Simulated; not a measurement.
# Al2W2O8, a composed functional: a self-consistent calculation at fixed positions

Program: an electronic-structure code (development build), plane waves with its own PAW datasets. The cell is strained, with displaced atoms. It was generated, and needn't be a real material.

## Input

Lengths are in Å, energies in eV and positions fractional. Keys for the starting density, mixing and convergence are left out.

```yaml
crystal:
  lattice:
    - [4.535963, 2.950763, -0.081617]
    - [4.483458, -2.867298, -0.06767]
    - [0.255148, 0.012762, -4.657658]
  atoms:
    - { symbol: Al, position: [0.253109, 0.26881, 0.494604] }
    - { symbol: Al, position: [0.744489, 0.74039, 0.488651] }
    - { symbol: W, position: [0.767301, 0.239629, 0.993136] }
    - { symbol: W, position: [0.226921, 0.777549, 0.990914] }
    - { symbol: O, position: [0.409407, 0.884271, 0.707869] }
    - { symbol: O, position: [0.085701, 0.604451, 0.289374] }
    - { symbol: O, position: [0.617857, 0.096918, 0.297201] }
    - { symbol: O, position: [0.919563, 0.3883, 0.697385] }
    - { symbol: O, position: [0.104053, 0.114303, 0.218195] }
    - { symbol: O, position: [0.885128, 0.891883, 0.802869] }
    - { symbol: O, position: [0.397222, 0.405871, 0.793685] }
    - { symbol: O, position: [0.604584, 0.592385, 0.180016] }
kpoints:
  mp_grid: { grid: [4, 4, 4], shift: [0.0, 0.0, 0.5] }
magnetization:
  spin_polarized: false
scf:
  occupations: { method: fermi_dirac, width: 0.0134 }
  lower_state_search: "off"
hamiltonian:
  pseudopotentials: { kind: paw }
  xc:
    exchange: { pbe: { weight: 1.0, kappa: 1.223, mu: 0.1541 } }
    correlation: { pbe: { weight: 1.0, beta: 0.0401 } }
basis:
  ecutwfc: 420
```

## Result

- Free energy: -26214.1859 eV per cell, -2184.5155 eV per atom (its zero depends on the PAW datasets)
- Energy extrapolated to zero smearing: -26214.1859 eV per cell
- Valence electrons: 82
- k-points at the start of the run: 32
- Spin: not polarised

Electrons near each atom are the smooth valence density's integral over a sphere (radii in Å: Al 1.40, W 1.40, O 0.95). The spheres may overlap, only waves up to 11 Å⁻¹ are summed, and the values aren't ionic charges.

| Atom | Electrons |
|---|---|
| Al 1 | 3.40 |
| Al 2 | 3.35 |
| W 3 | 13.53 |
| W 4 | 13.48 |
| O 5 | 5.88 |
| O 6 | 5.88 |
| O 7 | 5.86 |
| O 8 | 5.89 |
| O 9 | 5.80 |
| O 10 | 5.83 |
| O 11 | 5.77 |
| O 12 | 5.80 |

Long-wave Fourier components of the smooth valence density, as its integral over the cell times exp(-iG·r), in electrons:

| h k l | d, Å | Re | Im |
|---|---|---|---|
| 1 0 0 | 4.926 | 3.20 | 0.96 |
| 0 1 0 | 4.846 | 1.52 | -0.05 |
| 0 0 1 | 4.653 | 18.2 | 0.89 |
| 1 1 0 | 4.498 | 16.4 | -0.55 |
| 1 0 1 | 3.457 | 1.88 | -0.47 |
| 0 1 1 | 3.416 | 0.33 | 0.71 |
| 1 1 1 | 3.356 | 20.3 | 0.14 |
| 1 0 -1 | 3.313 | 0.32 | 1.52 |
| 0 1 -1 | 3.299 | 2.20 | 1.08 |
| 1 1 -1 | 3.125 | 19.0 | -1.11 |
| 1 -1 0 | 2.909 | -12.6 | 1.08 |
| 2 1 0 | 2.685 | -1.60 | 0.08 |
| 1 2 0 | 2.646 | 0.42 | -0.07 |
| 1 -1 1 | 2.471 | -3.61 | -1.55 |

This state isn't known to be the ground state.
